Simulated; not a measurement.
# Rb3Au3Sb2, r2SCAN: a self-consistent calculation at fixed positions

Program: an electronic-structure code (development build), plane waves with its own PAW datasets. The cell is strained, with displaced atoms. It was generated, and needn't be a real material.

## Input

Lengths are in Å, energies in eV and positions fractional. Keys for the starting density, mixing and convergence are left out.

```yaml
crystal:
  lattice:
    - [3.184789, 5.557859, 0.01423]
    - [-3.219761, 5.57805, -0.009921]
    - [-3.181002, 1.868869, 7.155767]
  atoms:
    - { symbol: Rb, position: [0.5068, 0.999457, 0.533082] }
    - { symbol: Rb, position: [0.06091, 0.941858, 0.192971] }
    - { symbol: Rb, position: [0.932282, 0.164242, 0.733789] }
    - { symbol: Au, position: [0.496189, 0.515786, 0.011171] }
    - { symbol: Au, position: [0.023924, 0.481984, 0.040676] }
    - { symbol: Au, position: [0.440835, 0.021892, 0.008288] }
    - { symbol: Sb, position: [0.205107, 0.519234, 0.734128] }
    - { symbol: Sb, position: [0.739362, 0.465382, 0.242166] }
kpoints:
  mp_grid: { grid: [4, 4, 3], shift: [0.5, 0.0, 0.5] }
magnetization:
  spin_polarized: false
scf:
  occupations: { method: fermi_dirac }
  lower_state_search: "off"
hamiltonian:
  pseudopotentials: { kind: paw }
  xc: r2scan
basis:
  ecutwfc: 500
```

## Result

- Free energy: -62324.8564 eV per cell, -7790.6070 eV per atom (its zero depends on the PAW datasets)
- Energy extrapolated to zero smearing: -62324.8560 eV per cell
- Valence electrons: 114
- k-points at the start of the run: 24
- Spin: not polarised

Electrons near each atom are the smooth valence density's integral over a sphere (radii in Å: Rb 1.40, Au 1.40, Sb 1.40). The spheres may overlap, only waves up to 11 Å⁻¹ are summed, and the values aren't ionic charges.

| Atom | Electrons |
|---|---|
| Rb 1 | 7.45 |
| Rb 2 | 7.54 |
| Rb 3 | 7.48 |
| Au 4 | 18.10 |
| Au 5 | 18.00 |
| Au 6 | 17.88 |
| Sb 7 | 13.22 |
| Sb 8 | 13.63 |

Long-wave Fourier components of the smooth valence density, as its integral over the cell times exp(-iG·r), in electrons:

| h k l | d, Å | Re | Im |
|---|---|---|---|
| 0 0 1 | 7.167 | 45.3 | -4.56 |
| 1 1 0 | 5.389 | -8.79 | -7.72 |
| 0 1 1 | 5.381 | -16.4 | 1.85 |
| 1 0 0 | 5.371 | -6.98 | -7.70 |
| 0 1 0 | 4.956 | -24.0 | -6.72 |
| 1 1 1 | 4.946 | -26.8 | -9.74 |
| 1 0 -1 | 4.908 | -25.7 | -9.01 |
| 1 0 1 | 3.870 | 8.43 | -6.23 |
| 1 1 -1 | 3.866 | 11.7 | -2.21 |
| 0 1 2 | 3.855 | 6.59 | 6.64 |
| 0 0 2 | 3.583 | 14.0 | -19.3 |
| 0 1 -1 | 3.413 | -17.2 | -3.76 |
| 1 1 2 | 3.405 | -23.7 | 3.04 |
| 1 0 -2 | 3.385 | -24.4 | -1.95 |

This state isn't known to be the ground state.
